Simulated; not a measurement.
# RbF3Cu, PBE0: a self-consistent calculation at fixed positions

Program: an electronic-structure code (development build), plane waves with its own PAW datasets. The cell is a known structure type with other elements put in, at an estimated volume. It was generated, and needn't be a real material.

## Input

Lengths are in Å, energies in eV and positions fractional. Keys for the starting density, mixing and convergence are left out.

```yaml
crystal:
  lattice:
    - [4.165469, 0.0, 0.0]
    - [0.0, 4.165469, 0.0]
    - [0.0, 0.0, 4.165469]
  atoms:
    - { symbol: Rb, position: [0.0, 0.0, 0.0] }
    - { symbol: F, position: [0.5, 0.5, 0.0] }
    - { symbol: F, position: [0.0, 0.5, 0.5] }
    - { symbol: F, position: [0.5, 0.0, 0.5] }
    - { symbol: Cu, position: [0.5, 0.5, 0.5], spin: 1.0 }
kpoints:
  mp_grid: { grid: [4, 4, 4], shift: [0, 0, 0] }
magnetization:
  spin_polarized: true
scf:
  occupations: { method: fermi_dirac, width: 0.0406 }
hamiltonian:
  pseudopotentials: { kind: paw }
  xc: pbe0
basis:
  ecutwfc: 420
```

## Result

- Free energy: -12321.1201 eV per cell, -2464.2240 eV per atom (its zero depends on the PAW datasets)
- Energy extrapolated to zero smearing: -12321.1201 eV per cell
- Valence electrons: 49
- k-points at the start of the run: 10
- Spin: collinear
- Total spin moment of the cell: about 1.0 μB

Electrons near each atom are the smooth valence density's integral over a sphere (radii in Å: Rb 1.40, F 0.96, Cu 1.40). The spheres may overlap, only waves up to 11 Å⁻¹ are summed, and the values aren't ionic charges. The spin moments are the program's own, from other spheres that don't overlap.

| Atom | Electrons | Spin moment, μB |
|---|---|---|
| Rb 1 | 7.41 | 0.00 |
| F 2 | 6.75 | 0.02 |
| F 3 | 6.75 | 0.02 |
| F 4 | 6.74 | 0.07 |
| Cu 5 | 18.28 | 0.88 |

Long-wave Fourier components of the smooth valence density, as its integral over the cell times exp(-iG·r), in electrons:

| h k l | d, Å | Re | Im |
|---|---|---|---|
| 0 0 1 | 4.165 | -16.5 | 0.00 |
| 0 1 0 | 4.165 | -16.6 | 0.00 |
| 1 0 0 | 4.165 | -16.5 | 0.00 |
| 0 1 1 | 2.945 | 12.8 | 0.00 |
| 0 1 -1 | 2.945 | 12.8 | 0.00 |
| 1 0 1 | 2.945 | 12.7 | 0.00 |
| 1 0 -1 | 2.945 | 12.7 | 0.00 |
| 1 1 0 | 2.945 | 12.8 | 0.00 |
| 1 -1 0 | 2.945 | 12.8 | 0.00 |
| 1 1 1 | 2.405 | 4.40 | 0.00 |
| 1 1 -1 | 2.405 | 4.40 | 0.00 |
| 1 -1 1 | 2.405 | 4.40 | 0.00 |
| 1 -1 -1 | 2.405 | 4.40 | 0.00 |
| 0 0 2 | 2.083 | 26.3 | 0.00 |

A later search on this cell and these settings reached a state 14 meV per atom lower, so the state above isn't the ground state.
